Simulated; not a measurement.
# Tm2O2Cl2, a composed functional: a self-consistent calculation at fixed positions

Program: an electronic-structure code (development build), plane waves with its own PAW datasets. The cell is a known structure type with other elements put in, at an estimated volume. It was generated, and needn't be a real material.

## Input

Lengths are in Å, energies in eV and positions fractional. Keys for the starting density, mixing and convergence are left out.

```yaml
crystal:
  lattice:
    - [3.919695, 0.0, 0.0]
    - [0.0, 3.919695, 0.0]
    - [0.0, 0.0, 6.647271]
  atoms:
    - { symbol: Tm, position: [0.0, 0.5, 0.17], spin: 2.0 }
    - { symbol: Tm, position: [0.5, 0.0, 0.83], spin: -2.0 }
    - { symbol: O, position: [0.0, 0.0, 0.0] }
    - { symbol: O, position: [0.5, 0.5, 0.0] }
    - { symbol: Cl, position: [0.0, 0.5, 0.63] }
    - { symbol: Cl, position: [0.5, 0.0, 0.37] }
kpoints:
  mp_grid: { grid: [5, 5, 3], shift: [0, 0, 0] }
magnetization:
  spin_polarized: true
scf:
  occupations: { method: fermi_dirac, width: 0.0753 }
hamiltonian:
  pseudopotentials: { kind: paw }
  xc: { preset: r2scan0, exx: 0.256 }
basis:
  ecutwfc: 500
```

## Result

- Free energy: -29154.2347 eV per cell, -4859.0391 eV per atom (its zero depends on the PAW datasets)
- Energy extrapolated to zero smearing: -29154.2347 eV per cell
- Valence electrons: 72
- k-points at the start of the run: 12
- Spin: collinear
- Total spin moment of the cell: about 0.0 μB

Electrons near each atom are the smooth valence density's integral over a sphere (radii in Å: Tm 1.40, O 0.95, Cl 1.28). The spheres may overlap, only waves up to 11 Å⁻¹ are summed, and the values aren't ionic charges. The spin moments are the program's own, from other spheres that don't overlap.

| Atom | Electrons | Spin moment, μB |
|---|---|---|
| Tm 1 | 20.66 | 1.99 |
| Tm 2 | 20.66 | -1.99 |
| O 3 | 5.80 | 0.00 |
| O 4 | 5.80 | 0.00 |
| Cl 5 | 6.30 | 0.00 |
| Cl 6 | 6.30 | 0.00 |

Long-wave Fourier components of the smooth valence density, as its integral over the cell times exp(-iG·r), in electrons:

| h k l | d, Å | Re | Im |
|---|---|---|---|
| 0 0 1 | 6.647 | 23.1 | 0.00 |
| 0 1 1 | 3.376 | 0.00 | 23.0 |
| 0 1 -1 | 3.376 | 0.01 | -23.0 |
| 1 0 1 | 3.376 | 0.00 | -23.0 |
| 1 0 -1 | 3.376 | 0.01 | 23.0 |
| 0 0 2 | 3.324 | -8.20 | 0.00 |
| 1 1 0 | 2.772 | -27.2 | 0.00 |
| 1 -1 0 | 2.772 | -27.2 | 0.00 |
| 1 1 1 | 2.558 | -1.65 | 0.00 |
| 1 1 -1 | 2.558 | -1.65 | 0.00 |
| 1 -1 1 | 2.558 | -1.65 | -0.01 |
| 1 -1 -1 | 2.558 | -1.65 | -0.01 |
| 0 1 2 | 2.535 | 0.00 | 29.0 |
| 0 1 -2 | 2.535 | -0.01 | -29.0 |

This state isn't known to be the ground state. A hybrid can settle in a wrong state on a partly filled d or f shell, so these values are doubtful.
